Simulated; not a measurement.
# CoHo3C4, r2SCAN: a self-consistent calculation at fixed positions

Program: an electronic-structure code (development build), plane waves with its own PAW datasets. The cell is a known structure type with other elements put in, then strained and with its atoms displaced. It was generated, and needn't be a real material.

## Input

Lengths are in Å, energies in eV and positions fractional. Keys for the starting density, mixing and convergence are left out.

```yaml
crystal:
  lattice:
    - [-0.000226, 4.586405, -0.000164]
    - [3.526157, -0.000174, 5.4e-05]
    - [1.762867, 2.293342, -6.330101]
  atoms:
    - { symbol: Co, position: [0.027217, 0.478844, 0.960682] }
    - { symbol: Ho, position: [0.472586, 0.979016, 0.019263] }
    - { symbol: Ho, position: [0.815808, 0.804715, 0.366543] }
    - { symbol: Ho, position: [0.211062, 0.247504, 0.613185] }
    - { symbol: C, position: [0.471726, 0.630185, 0.728741] }
    - { symbol: C, position: [0.751484, 0.711295, 0.750479] }
    - { symbol: C, position: [0.565325, 0.372248, 0.237512] }
    - { symbol: C, position: [0.196481, 0.308705, 0.24316] }
kpoints:
  mp_grid: { grid: [4, 5, 3], shift: [0.5, 0.0, 0.5] }
magnetization:
  spin_polarized: false
scf:
  occupations: { method: gaussian, width: 0.0348 }
  lower_state_search: standard
hamiltonian:
  pseudopotentials: { kind: paw }
  xc: r2scan
basis:
  ecutwfc: 500
```

## Result

- Free energy: -40121.5030 eV per cell, -5015.1879 eV per atom (its zero depends on the PAW datasets)
- Energy extrapolated to zero smearing: -40121.4818 eV per cell
- Valence electrons: 96
- k-points at the start of the run: 30
- Spin: not polarised

Electrons near each atom are the smooth valence density's integral over a sphere (radii in Å: Co 1.39, Ho 1.40, C 1.06). The spheres may overlap, only waves up to 11 Å⁻¹ are summed, and the values aren't ionic charges.

| Atom | Electrons |
|---|---|
| Co 1 | 16.83 |
| Ho 2 | 19.31 |
| Ho 3 | 19.25 |
| Ho 4 | 19.20 |
| C 5 | 4.26 |
| C 6 | 4.16 |
| C 7 | 3.84 |
| C 8 | 3.88 |

Long-wave Fourier components of the smooth valence density, as its integral over the cell times exp(-iG·r), in electrons:

| h k l | d, Å | Re | Im |
|---|---|---|---|
| 0 0 1 | 6.330 | 7.21 | -0.18 |
| 1 0 1 | 4.312 | 8.28 | -1.16 |
| 1 0 0 | 4.312 | 3.85 | -5.36 |
| 0 1 0 | 3.397 | 1.25 | -0.58 |
| 0 1 1 | 3.397 | 9.73 | -6.64 |
| 0 0 2 | 3.165 | 15.7 | 1.63 |
| 1 0 2 | 3.106 | -24.2 | 4.21 |
| 1 0 -1 | 3.105 | -22.6 | -4.65 |
| 1 -1 0 | 2.796 | 6.91 | 5.88 |
| 1 1 1 | 2.795 | 2.23 | -9.40 |
| 0 1 -1 | 2.706 | -12.4 | 8.49 |
| 0 1 2 | 2.706 | -17.6 | -6.89 |
| 1 -1 1 | 2.557 | -44.5 | -0.61 |
| 1 -1 -1 | 2.557 | -34.5 | 2.69 |

This state isn't known to be the ground state.
